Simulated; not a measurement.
# Y2O4Cu2, r2SCAN +U: a self-consistent calculation at fixed positions

Program: an electronic-structure code (development build), plane waves with its own PAW datasets. The cell is disordered. It was generated, and needn't be a real material.

## Input

Lengths are in Å, energies in eV and positions fractional. Keys for the starting density, mixing and convergence are left out.

```yaml
crystal:
  lattice:
    - [4.852501, -0.128181, 0.110626]
    - [0.447647, 4.744131, -0.431708]
    - [-0.06321, -0.10392, 5.751934]
  atoms:
    - { symbol: "Y", position: [0.365842, 0.181455, 0.612778] }
    - { symbol: "Y", position: [0.896641, 0.834803, 0.305589] }
    - { symbol: O, position: [0.91219, 0.000449, 0.803449] }
    - { symbol: O, position: [0.501853, 0.118144, 0.120706] }
    - { symbol: O, position: [0.325697, 0.459444, 0.195498] }
    - { symbol: O, position: [0.662054, 0.378662, 0.309318] }
    - { symbol: Cu, position: [0.80171, 0.555575, 0.798079] }
    - { symbol: Cu, position: [0.289339, 0.727354, 0.907133] }
kpoints:
  mp_grid: { grid: [4, 4, 3], shift: [0.0, 0.0, 0.0] }
magnetization:
  spin_polarized: false
scf:
  occupations: { method: fermi_dirac }
  lower_state_search: "off"
hamiltonian:
  pseudopotentials: { kind: paw }
  xc: r2scan
  hubbard:
    projectors: all-electron-ortho-atomic
    sites: [{ species: Cu, l: d, u_eff: 1.9 }]
basis:
  ecutwfc: 500
```

## Result

- Free energy: -23247.3601 eV per cell, -2905.9200 eV per atom (its zero depends on the PAW datasets)
- Energy extrapolated to zero smearing: -23247.2772 eV per cell
- Valence electrons: 84
- k-points at the start of the run: 26
- Spin: not polarised

Electrons near each atom are the smooth valence density's integral over a sphere (radii in Å: Y 1.40, O 0.95, Cu 1.40). The spheres may overlap, only waves up to 11 Å⁻¹ are summed, and the values aren't ionic charges.

| Atom | Electrons |
|---|---|
| Y 1 | 8.64 |
| Y 2 | 8.62 |
| O 3 | 5.45 |
| O 4 | 5.43 |
| O 5 | 5.43 |
| O 6 | 5.48 |
| Cu 7 | 18.27 |
| Cu 8 | 18.43 |

Eigenvalues of the Hubbard occupation matrices (for one spin):

- Cu 7 3d: 0.96 0.98 0.98 0.99 0.99
- Cu 8 3d: 0.95 0.97 0.97 0.98 0.99

Long-wave Fourier components of the smooth valence density, as the integral over the cell of the density times exp(-iG·r), in electrons:

| h k l | d, Å | Re | Im |
|---|---|---|---|
| 0 0 1 | 5.718 | 16.3 | 15.1 |
| 1 0 0 | 4.844 | -3.78 | 1.28 |
| 0 1 0 | 4.745 | -11.1 | 13.5 |
| 0 1 -1 | 3.867 | 6.07 | 22.6 |
| 1 0 1 | 3.732 | -3.96 | -1.16 |
| 1 0 -1 | 3.661 | -0.34 | -15.2 |
| 1 1 0 | 3.510 | 5.73 | 3.22 |
| 0 1 1 | 3.469 | -16.6 | 8.52 |
| 1 -1 0 | 3.282 | -3.58 | -18.2 |
| 1 1 -1 | 3.085 | -7.57 | -0.52 |
| 1 -1 1 | 2.963 | -7.11 | -0.09 |
| 1 1 1 | 2.905 | 28.6 | -4.87 |
| 0 0 2 | 2.859 | -18.8 | 18.2 |
| 1 -1 -1 | 2.742 | -20.3 | 11.2 |

This state isn't known to be the ground state.
